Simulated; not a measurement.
# SbIn, PBE with spin-orbit coupling: a self-consistent calculation at fixed positions

Program: an electronic-structure code (development build), plane waves with its own PAW datasets. The cell matches entry 1538815 of the Crystallography Open Database, at 1.000 times its volume per atom.

## Input

Lengths are in Å, energies in eV and positions fractional. Keys for the starting density, mixing and convergence are left out.

```yaml
crystal:
  lattice:
    - [0.0, 3.243931, 3.243931]
    - [3.243931, 0.0, 3.243931]
    - [3.243931, 3.243931, 0.0]
  atoms:
    - { symbol: Sb, position: [0.25, 0.25, 0.25] }
    - { symbol: In, position: [0.0, 0.0, 0.0] }
kpoints:
  mp_grid: { grid: [5, 5, 5], shift: [0.0, 0.0, 0.0] }
magnetization:
  noncollinear: true
  spin_orbit: true
scf:
  occupations: { method: fermi_dirac }
hamiltonian:
  pseudopotentials: { kind: paw_fr }
  xc: pbe
basis:
  ecutwfc: 420
```

## Result

- Free energy: -12086.8373 eV per cell, -6043.4187 eV per atom (its zero depends on the PAW datasets)
- Energy extrapolated to zero smearing: -12086.8349 eV per cell
- Valence electrons: 28
- k-points at the start of the run: 10
- Spin: spinor wavefunctions, with every site's spin moment under 0.01 μB

Electrons near each atom are the smooth valence density's integral over a sphere (radii in Å: Sb 1.40, In 1.40). The spheres may overlap, only waves up to 11 Å⁻¹ are summed, and the values aren't ionic charges.

| Atom | Electrons |
|---|---|
| Sb 1 | 13.20 |
| In 2 | 11.51 |

Long-wave Fourier components of the smooth valence density, as its integral over the cell times exp(-iG·r), in electrons:

| h k l | d, Å | Re | Im |
|---|---|---|---|
| 0 1 0 | 3.746 | 8.92 | -10.5 |
| 1 0 0 | 3.746 | 8.92 | -10.5 |
| 0 0 1 | 3.746 | 8.92 | -10.5 |
| 1 1 1 | 3.746 | 8.92 | 10.5 |
| 0 1 1 | 3.244 | -1.41 | 0.00 |
| 1 0 1 | 3.244 | -1.41 | 0.00 |
| 1 1 0 | 3.244 | -1.41 | 0.00 |
| 1 -1 0 | 2.294 | 12.5 | 0.00 |
| 0 1 -1 | 2.294 | 12.5 | 0.00 |
| 1 0 -1 | 2.294 | 12.5 | 0.00 |
| 1 1 2 | 2.294 | 12.5 | 0.00 |
| 1 2 1 | 2.294 | 12.5 | 0.00 |
| 2 1 1 | 2.294 | 12.5 | 0.00 |
| 0 1 2 | 1.956 | 4.54 | 5.63 |

This state isn't known to be the ground state.
